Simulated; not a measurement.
# Mo8S16, r2SCAN: a self-consistent calculation at fixed positions

Program: an electronic-structure code (development build), plane waves with its own PAW datasets. The cell is strained, with displaced atoms. It was generated, and needn't be a real material.

## Input

Lengths are in Å, energies in eV and positions fractional. Keys for the starting density, mixing and convergence are left out.

```yaml
crystal:
  lattice:
    - [9.481907, 5.278582, 0.103552]
    - [-3.281324, 5.48762, -0.111981]
    - [1.684632, 0.814828, 6.226473]
  atoms:
    - { symbol: Mo, position: [0.99781, 0.957694, 0.98852], spin: 2.0 }
    - { symbol: Mo, position: [0.994908, 0.496319, 0.988432], spin: 2.0 }
    - { symbol: Mo, position: [0.246406, 0.28322, 0.032851], spin: 2.0 }
    - { symbol: Mo, position: [0.258855, 0.768098, 0.008751], spin: 2.0 }
    - { symbol: Mo, position: [0.494517, 0.01091, 0.020414], spin: 2.0 }
    - { symbol: Mo, position: [0.507977, 0.478961, 0.989103], spin: 2.0 }
    - { symbol: Mo, position: [0.763774, 0.25457, 0.004681], spin: 2.0 }
    - { symbol: Mo, position: [0.759598, 0.742333, 0.99608], spin: 2.0 }
    - { symbol: S, position: [0.132714, 0.246091, 0.77765] }
    - { symbol: S, position: [0.131937, 0.744856, 0.735149] }
    - { symbol: S, position: [0.379704, 0.980861, 0.778889] }
    - { symbol: S, position: [0.371026, 0.494302, 0.750794] }
    - { symbol: S, position: [0.624939, 0.246312, 0.739214] }
    - { symbol: S, position: [0.629779, 0.730601, 0.767983] }
    - { symbol: S, position: [0.868954, 0.004663, 0.750527] }
    - { symbol: S, position: [0.881599, 0.479054, 0.725455] }
    - { symbol: S, position: [0.050872, 0.252464, 0.247519] }
    - { symbol: S, position: [0.044812, 0.730684, 0.247662] }
    - { symbol: S, position: [0.295952, 0.99321, 0.252018] }
    - { symbol: S, position: [0.289409, 0.51081, 0.250756] }
    - { symbol: S, position: [0.54214, 0.225392, 0.239817] }
    - { symbol: S, position: [0.546318, 0.778694, 0.258518] }
    - { symbol: S, position: [0.777502, 0.990606, 0.252133] }
    - { symbol: S, position: [0.79955, 0.484548, 0.23582] }
kpoints:
  mp_grid: { grid: [2, 3, 3], shift: [0.0, 0.5, 0.5] }
magnetization:
  spin_polarized: true
scf:
  occupations: { method: methfessel_paxton, width: 0.1223 }
hamiltonian:
  pseudopotentials: { kind: paw }
  xc: r2scan
basis:
  ecutwfc: 500
```

## Result

- Free energy: -54250.5677 eV per cell, -2260.4403 eV per atom (its zero depends on the PAW datasets)
- Energy extrapolated to zero smearing: -54250.5677 eV per cell
- Valence electrons: 208
- k-points at the start of the run: 10
- Spin: collinear, with every site's spin moment under 0.01 μB

Electrons near each atom are the smooth valence density's integral over a sphere (radii in Å: Mo 1.40, S 1.32). The spheres may overlap, only waves up to 11 Å⁻¹ are summed, and the values aren't ionic charges.

| Atom | Electrons |
|---|---|
| Mo 1 | 12.83 |
| Mo 2 | 13.07 |
| Mo 3 | 13.27 |
| Mo 4 | 13.21 |
| Mo 5 | 13.36 |
| Mo 6 | 12.91 |
| Mo 7 | 13.12 |
| Mo 8 | 13.01 |
| S 9 | 5.55 |
| S 10 | 5.48 |
| S 11 | 5.70 |
| S 12 | 5.46 |
| S 13 | 5.47 |
| S 14 | 5.55 |
| S 15 | 5.55 |
| S 16 | 5.47 |
| S 17 | 5.54 |
| S 18 | 5.51 |
| S 19 | 5.72 |
| S 20 | 5.70 |
| S 21 | 5.75 |
| S 22 | 5.42 |
| S 23 | 5.53 |
| S 24 | 5.78 |

Long-wave Fourier components of the smooth valence density, as its integral over the cell times exp(-iG·r), in electrons:

| h k l | d, Å | Re | Im |
|---|---|---|---|
| 1 0 0 | 10.363 | 0.90 | 0.33 |
| 0 1 0 | 6.388 | -1.89 | 0.55 |
| 0 0 1 | 6.206 | 96.0 | -2.36 |
| 1 0 1 | 6.191 | -2.62 | 2.57 |
| 1 -1 0 | 5.486 | -4.83 | -2.97 |
| 1 1 0 | 5.391 | -2.49 | 2.98 |
| 2 0 0 | 5.181 | -1.32 | 3.62 |
| 1 0 -1 | 4.742 | 3.41 | -2.09 |
| 2 0 1 | 4.723 | -0.75 | 7.54 |
| 1 -1 1 | 4.552 | 0.85 | -0.86 |
| 0 1 -1 | 4.530 | 0.44 | 3.06 |
| 0 1 1 | 4.376 | -2.93 | -2.87 |
| 1 1 1 | 4.347 | -0.48 | 6.99 |
| 2 -1 0 | 4.063 | 2.65 | 1.05 |

This state isn't known to be the ground state.
